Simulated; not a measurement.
# AgPd, a composed functional: a self-consistent calculation at fixed positions

Program: an electronic-structure code (development build), plane waves with its own PAW datasets. The cell is a known structure type with other elements put in, at an estimated volume. It was generated, and needn't be a real material.

## Input

Lengths are in Å, energies in eV and positions fractional. Keys for the starting density, mixing and convergence are left out.

```yaml
crystal:
  lattice:
    - [0.0, 2.38373289, 2.38373289]
    - [2.38373289, 0.0, 2.38373289]
    - [2.38373289, 2.38373289, 0.0]
  atoms:
    - { symbol: Ag, position: [0.0, 0.0, 0.0] }
    - { symbol: Pd, position: [0.5, 0.5, 0.5], spin: 1.0 }
kpoints:
  mp_grid: { grid: [4, 4, 4], shift: [0, 0, 0] }
magnetization:
  spin_polarized: true
scf:
  occupations: { method: fermi_dirac }
hamiltonian:
  pseudopotentials: { kind: paw }
  xc:
    exchange: hjs_pbesol
    correlation: pbesol
    exx: { coeff: 0.263, omega: 0.28 }
basis:
  ecutwfc: 420
```

## Result

The hybrid ran on the mesh above. Its free energy and density were then corrected to a 6×6×6 mesh, by adding the change that a PBEsol run showed between the two meshes.

- Free energy: -14470.7822 eV per cell, -7235.3911 eV per atom (its zero depends on the PAW datasets)
- Valence electrons: 37
- k-points at the start of the run: 8
- Spin: collinear, with every site's spin moment under 0.01 μB

Electrons near each atom are the smooth valence density's integral over a sphere (radii in Å: Ag 1.40, Pd 1.40). The spheres may overlap, only waves up to 11 Å⁻¹ are summed, and the values aren't ionic charges.

| Atom | Electrons |
|---|---|
| Ag 1 | 18.92 |
| Pd 2 | 18.00 |

Long-wave Fourier components of the smooth valence density, as its integral over the cell times exp(-iG·r), in electrons:

| h k l | d, Å | Re | Im |
|---|---|---|---|
| 0 0 1 | 2.752 | 0.94 | 0.00 |
| 0 1 0 | 2.752 | 0.94 | 0.00 |
| 1 0 0 | 2.752 | 0.94 | 0.00 |
| 1 1 1 | 2.752 | 0.94 | 0.00 |
| 0 1 1 | 2.384 | 19.7 | 0.00 |
| 1 0 1 | 2.384 | 19.7 | 0.00 |
| 1 1 0 | 2.384 | 19.7 | 0.00 |
| 0 1 -1 | 1.686 | 11.9 | 0.00 |
| 1 0 -1 | 1.686 | 11.9 | 0.00 |
| 1 1 2 | 1.686 | 11.9 | 0.00 |
| 1 -1 0 | 1.686 | 11.9 | 0.00 |
| 1 2 1 | 1.686 | 11.9 | 0.00 |
| 2 1 1 | 1.686 | 11.9 | 0.00 |
| 0 1 2 | 1.437 | 0.79 | 0.00 |

This state isn't known to be the ground state.
